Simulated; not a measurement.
# Tm2Cl6, LDA: a self-consistent calculation at fixed positions

Program: an electronic-structure code (development build), plane waves with its own PAW datasets. The cell is a known structure type with other elements put in, then strained and with its atoms displaced. It was generated, and needn't be a real material.

## Input

Lengths are in Å, energies in eV and positions fractional. Keys for the starting density, mixing and convergence are left out.

```yaml
crystal:
  lattice:
    - [7.27548, 0.034394, 0.036179]
    - [-3.607953, 6.332641, -0.042454]
    - [0.020776, -0.016156, 4.232802]
  atoms:
    - { symbol: Tm, position: [0.3281, 0.6574, 0.249286] }
    - { symbol: Tm, position: [0.667859, 0.334381, 0.751487] }
    - { symbol: Cl, position: [0.384482, 0.284521, 0.232903] }
    - { symbol: Cl, position: [0.085916, 0.371951, 0.753334] }
    - { symbol: Cl, position: [0.709486, 0.084538, 0.248937] }
    - { symbol: Cl, position: [0.639952, 0.70973, 0.74823] }
    - { symbol: Cl, position: [0.927135, 0.632991, 0.251277] }
    - { symbol: Cl, position: [0.292559, 0.932662, 0.746201] }
kpoints:
  mp_grid: { grid: [3, 3, 4], shift: [0.0, 0.5, 0.5] }
magnetization:
  spin_polarized: false
scf:
  occupations: { method: gaussian, width: 0.0765 }
  lower_state_search: "off"
hamiltonian:
  pseudopotentials: { kind: paw }
  xc: lda
basis:
  ecutwfc: 420
```

## Result

- Free energy: -31642.9743 eV per cell, -3955.3718 eV per atom (its zero depends on the PAW datasets)
- Energy extrapolated to zero smearing: -31642.8785 eV per cell
- Valence electrons: 88
- k-points at the start of the run: 18
- Spin: not polarised

Electrons near each atom are the smooth valence density's integral over a sphere (radii in Å: Tm 1.40, Cl 1.28). The spheres may overlap, only waves up to 11 Å⁻¹ are summed, and the values aren't ionic charges.

| Atom | Electrons |
|---|---|
| Tm 1 | 20.62 |
| Tm 2 | 20.66 |
| Cl 3 | 6.15 |
| Cl 4 | 6.15 |
| Cl 5 | 6.14 |
| Cl 6 | 6.13 |
| Cl 7 | 6.14 |
| Cl 8 | 6.12 |

Long-wave Fourier components of the smooth valence density, as the integral over the cell of the density times exp(-iG·r), in electrons:

| h k l | d, Å | Re | Im |
|---|---|---|---|
| 0 1 0 | 6.349 | -21.9 | -1.07 |
| 1 0 0 | 6.338 | -20.6 | -0.01 |
| 1 -1 0 | 6.287 | -20.7 | -1.04 |
| 0 0 1 | 4.233 | 0.71 | 0.03 |
| 1 1 0 | 3.674 | 23.4 | 2.00 |
| 1 -2 0 | 3.644 | 24.2 | -2.43 |
| 2 -1 0 | 3.638 | 23.6 | 1.12 |
| 0 1 -1 | 3.534 | -23.3 | -1.42 |
| 1 -1 1 | 3.531 | 23.6 | 0.41 |
| 1 0 1 | 3.528 | -23.9 | -0.37 |
| 1 0 -1 | 3.512 | 23.1 | -0.03 |
| 0 1 1 | 3.509 | 22.5 | -0.01 |
| 1 -1 -1 | 3.491 | -23.1 | -0.70 |
| 0 2 0 | 3.175 | -17.0 | -1.45 |

This state isn't known to be the ground state. Spin polarisation was switched off, and a magnetic state may lie much lower.
